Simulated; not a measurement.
# Se12Ti6, PBE: a self-consistent calculation at fixed positions

Program: an electronic-structure code (development build), plane waves with its own PAW datasets. The cell is a slab in vacuum. It was generated, and needn't be a real material.

## Input

Lengths are in Å, energies in eV and positions fractional. Keys for the starting density, mixing and convergence are left out.

```yaml
crystal:
  lattice:
    - [3.594917, 0.0, 0.0]
    - [0.028068, 6.133796, 0.0]
    - [0.0, 0.0, 27.795701]
  atoms:
    - { symbol: Se, position: [0.254177, 0.23103, 0.097186] }
    - { symbol: Se, position: [0.752967, 0.253864, 0.208607] }
    - { symbol: Se, position: [0.267815, 0.269303, 0.321366] }
    - { symbol: Se, position: [0.679649, 0.224939, 0.439178] }
    - { symbol: Se, position: [0.27424, 0.212808, 0.548125] }
    - { symbol: Se, position: [0.759258, 0.23961, 0.661002] }
    - { symbol: Se, position: [0.25629, 0.751906, 0.01496] }
    - { symbol: Se, position: [0.743068, 0.756261, 0.129922] }
    - { symbol: Se, position: [0.243896, 0.756022, 0.244328] }
    - { symbol: Se, position: [0.761484, 0.721124, 0.35588] }
    - { symbol: Se, position: [0.221574, 0.749926, 0.473728] }
    - { symbol: Se, position: [0.741587, 0.721362, 0.584037] }
    - { symbol: Ti, position: [0.748151, 0.003356, 0.058151] }
    - { symbol: Ti, position: [0.214258, 0.987374, 0.168357] }
    - { symbol: Ti, position: [0.747296, 0.989062, 0.283757] }
    - { symbol: Ti, position: [0.256173, 0.999767, 0.399104] }
    - { symbol: Ti, position: [0.737393, 0.967452, 0.511719] }
    - { symbol: Ti, position: [0.209349, 0.968475, 0.625052] }
kpoints:
  mp_grid: { grid: [5, 3, 1], shift: [0.5, 0.5, 0.0] }
magnetization:
  spin_polarized: false
scf:
  occupations: { method: fermi_dirac }
  lower_state_search: "off"
hamiltonian:
  pseudopotentials: { kind: paw }
  xc: pbe
basis:
  ecutwfc: 420
```

## Result

- Free energy: -80644.1197 eV per cell, -4480.2289 eV per atom (its zero depends on the PAW datasets)
- Energy extrapolated to zero smearing: -80644.0703 eV per cell
- Valence electrons: 264
- k-points at the start of the run: 8
- Spin: not polarised

Electrons near each atom are the smooth valence density's integral over a sphere (radii in Å: Se 1.40, Ti 1.40). The spheres may overlap, only waves up to 11 Å⁻¹ are summed, and the values aren't ionic charges.

| Atom | Electrons |
|---|---|
| Se 1 | 15.13 |
| Se 2 | 14.97 |
| Se 3 | 14.91 |
| Se 4 | 15.12 |
| Se 5 | 15.05 |
| Se 6 | 14.86 |
| Se 7 | 14.85 |
| Se 8 | 15.10 |
| Se 9 | 15.08 |
| Se 10 | 14.93 |
| Se 11 | 15.12 |
| Se 12 | 15.05 |
| Ti 13 | 10.81 |
| Ti 14 | 10.94 |
| Ti 15 | 10.81 |
| Ti 16 | 10.81 |
| Ti 17 | 11.07 |
| Ti 18 | 10.70 |

Long-wave Fourier components of the smooth valence density, as its integral over the cell times exp(-iG·r), in electrons:

| h k l | d, Å | Re | Im |
|---|---|---|---|
| 0 0 1 | 27.796 | -55.5 | -86.7 |
| 0 0 2 | 13.898 | 23.9 | -50.5 |
| 0 0 3 | 9.265 | 2.82 | 1.38 |
| 0 0 4 | 6.949 | -11.6 | -16.7 |
| 0 1 0 | 6.134 | 63.6 | 5.73 |
| 0 1 1 | 5.990 | -3.76 | -7.97 |
| 0 1 -1 | 5.990 | -20.7 | 30.3 |
| 0 1 2 | 5.612 | 4.70 | 0.26 |
| 0 1 -2 | 5.612 | 16.6 | 35.6 |
| 0 0 5 | 5.559 | 1.67 | -16.6 |
| 0 1 3 | 5.115 | -11.0 | -3.15 |
| 0 1 -3 | 5.115 | 0.33 | 4.36 |
| 0 0 6 | 4.633 | 6.80 | 4.06 |
| 0 1 4 | 4.599 | 10.3 | 12.2 |

This state isn't known to be the ground state.
